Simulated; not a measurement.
# LaHg3, a composed functional: a self-consistent calculation at fixed positions

Program: an electronic-structure code (development build), plane waves with its own PAW datasets. The cell is a known structure type with other elements put in, then strained and with its atoms displaced. It was generated, and needn't be a real material.

## Input

Lengths are in Å, energies in eV and positions fractional. Keys for the starting density, mixing and convergence are left out.

```yaml
crystal:
  lattice:
    - [4.615478, 0.055813, -0.030724]
    - [0.055813, 4.606228, -0.097589]
    - [-0.030724, -0.097589, 4.659469]
  atoms:
    - { symbol: La, position: [0.939098, 0.983179, 0.96298] }
    - { symbol: Hg, position: [0.049671, 0.446884, 0.543358] }
    - { symbol: Hg, position: [0.472824, 0.972756, 0.437781] }
    - { symbol: Hg, position: [0.588997, 0.528506, 0.867846] }
kpoints:
  mp_grid: { grid: [4, 4, 4], shift: [0.5, 0.5, 0.5] }
magnetization:
  spin_polarized: false
scf:
  occupations: { method: fermi_dirac }
  lower_state_search: "off"
hamiltonian:
  pseudopotentials: { kind: paw }
  xc: { exchange: pbe, correlation: pbe }
basis:
  ecutwfc: 420
```

## Result

- Free energy: -47690.4285 eV per cell, -11922.6071 eV per atom (its zero depends on the PAW datasets)
- Energy extrapolated to zero smearing: -47690.3798 eV per cell
- Valence electrons: 71
- k-points at the start of the run: 32
- Spin: not polarised

Electrons near each atom are the smooth valence density's integral over a sphere (radii in Å: La 1.40, Hg 1.40). The spheres may overlap, only waves up to 11 Å⁻¹ are summed, and the values aren't ionic charges.

| Atom | Electrons |
|---|---|
| La 1 | 8.34 |
| Hg 2 | 18.74 |
| Hg 3 | 18.66 |
| Hg 4 | 18.82 |

Long-wave Fourier components of the smooth valence density, as its integral over the cell times exp(-iG·r), in electrons:

| h k l | d, Å | Re | Im |
|---|---|---|---|
| 0 0 1 | 4.656 | -13.0 | 11.7 |
| 1 0 0 | 4.614 | -7.92 | 3.47 |
| 0 1 0 | 4.602 | -8.45 | 1.07 |
| 0 1 -1 | 3.344 | -4.67 | 21.6 |
| 1 0 -1 | 3.298 | 1.85 | 11.4 |
| 1 1 0 | 3.298 | -12.1 | -11.7 |
| 1 0 1 | 3.257 | -9.00 | 13.6 |
| 1 -1 0 | 3.220 | -7.20 | 4.28 |
| 0 1 1 | 3.207 | -4.35 | -12.7 |
| 1 1 -1 | 2.742 | 25.7 | -7.87 |
| 1 -1 1 | 2.675 | 30.1 | 1.73 |
| 1 1 1 | 2.643 | 32.4 | 7.66 |
| 1 -1 -1 | 2.623 | 27.3 | -18.3 |
| 0 0 2 | 2.328 | 16.2 | 12.4 |

This state isn't known to be the ground state.
